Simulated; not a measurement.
# NdBi, LDA: a self-consistent calculation at fixed positions

Program: an electronic-structure code (development build), plane waves with its own PAW datasets. The cell is strained, with displaced atoms. It was generated, and needn't be a real material.

## Input

Lengths are in Å, energies in eV and positions fractional. Keys for the starting density, mixing and convergence are left out.

```yaml
crystal:
  lattice:
    - [0.005828, 3.283653, 3.285619]
    - [3.278873, 0.005226, 3.286221]
    - [3.288127, 3.29351, -0.004029]
  atoms:
    - { symbol: Nd, position: [0.979774, 0.975348, 0.002448] }
    - { symbol: Bi, position: [0.551533, 0.516465, 0.500507] }
kpoints:
  mp_grid: { grid: [5, 5, 5], shift: [0.5, 0.0, 0.0] }
magnetization:
  spin_polarized: false
scf:
  occupations: { method: fermi_dirac, width: 0.0437 }
  lower_state_search: "off"
hamiltonian:
  pseudopotentials: { kind: paw }
  xc: lda
basis:
  ecutwfc: 420
```

## Result

- Free energy: -19229.3920 eV per cell, -9614.6960 eV per atom (its zero depends on the PAW datasets)
- Energy extrapolated to zero smearing: -19229.2617 eV per cell
- Valence electrons: 29
- k-points at the start of the run: 63
- Spin: not polarised

Electrons near each atom are the smooth valence density's integral over a sphere (radii in Å: Nd 1.40, Bi 1.40). The spheres may overlap, only waves up to 11 Å⁻¹ are summed, and the values aren't ionic charges.

| Atom | Electrons |
|---|---|
| Nd 1 | 11.51 |
| Bi 2 | 13.06 |

Long-wave Fourier components of the smooth valence density, as its integral over the cell times exp(-iG·r), in electrons:

| h k l | d, Å | Re | Im |
|---|---|---|---|
| 0 0 1 | 3.802 | -1.53 | -0.10 |
| 1 1 1 | 3.796 | -0.93 | 6.37 |
| 0 1 0 | 3.788 | -1.58 | 2.32 |
| 1 0 0 | 3.787 | -1.08 | 4.22 |
| 1 1 0 | 3.288 | 14.9 | -1.60 |
| 1 0 1 | 3.286 | 15.4 | -1.99 |
| 0 1 1 | 3.281 | 15.8 | 0.08 |
| 1 1 2 | 2.327 | 9.44 | -1.23 |
| 0 1 -1 | 2.326 | 9.95 | 0.20 |
| 1 0 -1 | 2.324 | 9.70 | -1.12 |
| 2 1 1 | 2.323 | 8.19 | -2.10 |
| 1 2 1 | 2.321 | 8.87 | -1.01 |
| 1 -1 0 | 2.316 | 9.87 | -1.34 |
| 1 0 2 | 1.985 | -0.82 | 1.64 |

This state isn't known to be the ground state.
